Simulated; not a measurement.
# Nd2Sm2O8, PBE: a self-consistent calculation at fixed positions

Program: an electronic-structure code (development build), plane waves with its own PAW datasets. The cell is a known structure type with other elements put in, then strained and with its atoms displaced. It was generated, and needn't be a real material.

## Input

Lengths are in Å, energies in eV and positions fractional. Keys for the starting density, mixing and convergence are left out.

```yaml
crystal:
  lattice:
    - [-0.429282, 0.030092, 5.537148]
    - [5.768059, -0.062418, 0.010262]
    - [2.604894, 5.888863, 2.801152]
  atoms:
    - { symbol: Nd, position: [0.877663, 0.131433, 0.234042] }
    - { symbol: Nd, position: [0.119671, 0.880933, 0.745514] }
    - { symbol: Sm, position: [0.361765, 0.602184, 0.279931] }
    - { symbol: Sm, position: [0.645005, 0.390507, 0.711972] }
    - { symbol: O, position: [0.49349, 0.263171, 0.442817] }
    - { symbol: O, position: [0.08334, 0.788688, 0.433984] }
    - { symbol: O, position: [0.50587, 0.719931, 0.553324] }
    - { symbol: O, position: [0.92788, 0.210954, 0.56027] }
    - { symbol: O, position: [0.801361, 0.439743, 0.925758] }
    - { symbol: O, position: [0.276811, 0.130057, 0.929179] }
    - { symbol: O, position: [0.193258, 0.535542, 0.074622] }
    - { symbol: O, position: [0.712648, 0.869339, 0.065554] }
kpoints:
  mp_grid: { grid: [4, 4, 3], shift: [0.0, 0.0, 0.0] }
magnetization:
  spin_polarized: false
scf:
  occupations: { method: fermi_dirac }
  lower_state_search: "off"
hamiltonian:
  pseudopotentials: { kind: paw }
  xc: pbe
basis:
  ecutwfc: 420
```

## Result

- Free energy: -35692.9605 eV per cell, -2974.4134 eV per atom (its zero depends on the PAW datasets)
- Energy extrapolated to zero smearing: -35691.8587 eV per cell
- Valence electrons: 108
- k-points at the start of the run: 26
- Spin: not polarised

Electrons near each atom are the smooth valence density's integral over a sphere (radii in Å: Nd 1.40, Sm 1.40, O 0.95). The spheres may overlap, only waves up to 11 Å⁻¹ are summed, and the values aren't ionic charges.

| Atom | Electrons |
|---|---|
| Nd 1 | 11.34 |
| Nd 2 | 11.32 |
| Sm 3 | 14.04 |
| Sm 4 | 14.04 |
| O 5 | 5.58 |
| O 6 | 5.58 |
| O 7 | 5.56 |
| O 8 | 5.60 |
| O 9 | 5.59 |
| O 10 | 5.59 |
| O 11 | 5.57 |
| O 12 | 5.61 |

Long-wave Fourier components of the smooth valence density, as its integral over the cell times exp(-iG·r), in electrons:

| h k l | d, Å | Re | Im |
|---|---|---|---|
| 0 0 1 | 5.904 | -5.43 | -0.26 |
| 0 1 0 | 5.213 | -6.90 | -1.92 |
| 0 1 1 | 5.128 | 6.77 | 0.01 |
| 1 0 1 | 5.032 | -0.62 | 1.42 |
| 1 0 0 | 4.996 | -0.61 | 0.05 |
| 1 -1 0 | 4.148 | -0.14 | 0.58 |
| 1 1 1 | 3.847 | -1.93 | 0.34 |
| 1 -1 1 | 3.430 | 34.2 | 2.05 |
| 1 -1 -1 | 3.359 | -32.7 | 1.67 |
| 0 1 -1 | 3.280 | -5.34 | -1.57 |
| 1 1 0 | 3.234 | 30.9 | -0.88 |
| 1 0 2 | 3.222 | 9.44 | -0.68 |
| 0 1 2 | 3.217 | 4.31 | -0.02 |
| 1 1 2 | 3.212 | -32.0 | -2.17 |

This state isn't known to be the ground state.
